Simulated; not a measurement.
# YPd3, PBE: a self-consistent calculation at fixed positions

Program: an electronic-structure code (development build), plane waves with its own PAW datasets. The system is an isolated atom, molecule or cluster in a periodic box.

## Input

Lengths are in Å, energies in eV and positions fractional. Keys for the starting density, mixing and convergence are left out.

```yaml
crystal:
  lattice:
    - [12.693525, 0.0, 0.0]
    - [0.0, 12.693525, 0.0]
    - [0.0, 0.0, 12.693525]
  atoms:
    - { symbol: "Y", position: [0.5, 0.5, 0.5] }
    - { symbol: Pd, position: [0.5, 0.654018163, 0.654018163] }
    - { symbol: Pd, position: [0.345981837, 0.5, 0.654018163] }
    - { symbol: Pd, position: [0.654018163, 0.345981837, 0.5] }
kpoints:
  mp_grid: { grid: [1, 1, 1], shift: [0.0, 0.0, 0.0] }
magnetization:
  spin_polarized: false
scf:
  occupations: { method: gaussian, width: 0.0226 }
  lower_state_search: "off"
hamiltonian:
  pseudopotentials: { kind: paw }
  xc: pbe
basis:
  ecutwfc: 420
```

## Result

- Free energy: -24760.5174 eV per cell, -6190.1293 eV per atom (its zero depends on the PAW datasets)
- Energy extrapolated to zero smearing: -24760.5110 eV per cell
- Valence electrons: 65
- k-points at the start of the run: 1
- Spin: not polarised

Electrons near each atom are the smooth valence density's integral over a sphere (radii in Å: Y 1.40, Pd 1.40). The spheres may overlap, only waves up to 11 Å⁻¹ are summed, and the values aren't ionic charges.

| Atom | Electrons |
|---|---|
| Y 1 | 8.80 |
| Pd 2 | 17.06 |
| Pd 3 | 17.06 |
| Pd 4 | 17.04 |

Long-wave Fourier components of the smooth valence density, as its integral over the cell times exp(-iG·r), in electrons:

| h k l | d, Å | Re | Im |
|---|---|---|---|
| 0 0 1 | 12.694 | -47.8 | 29.1 |
| 0 1 0 | 12.694 | -47.8 | -0.07 |
| 1 0 0 | 12.694 | -47.8 | 0.07 |
| 0 1 1 | 8.976 | 23.0 | -16.2 |
| 0 1 -1 | 8.976 | 46.3 | 28.4 |
| 1 0 1 | 8.976 | 46.3 | -28.4 |
| 1 0 -1 | 8.976 | 23.0 | 16.2 |
| 1 1 0 | 8.976 | 46.4 | 0.00 |
| 1 -1 0 | 8.976 | 22.9 | 12.0 |
| 1 1 1 | 7.329 | -36.7 | 15.8 |
| 1 1 -1 | 7.329 | -36.7 | -15.8 |
| 1 -1 1 | 7.329 | -36.6 | 15.9 |
| 1 -1 -1 | 7.329 | 8.64 | -15.7 |
| 0 0 2 | 6.347 | 13.7 | -30.7 |

This state isn't known to be the ground state.
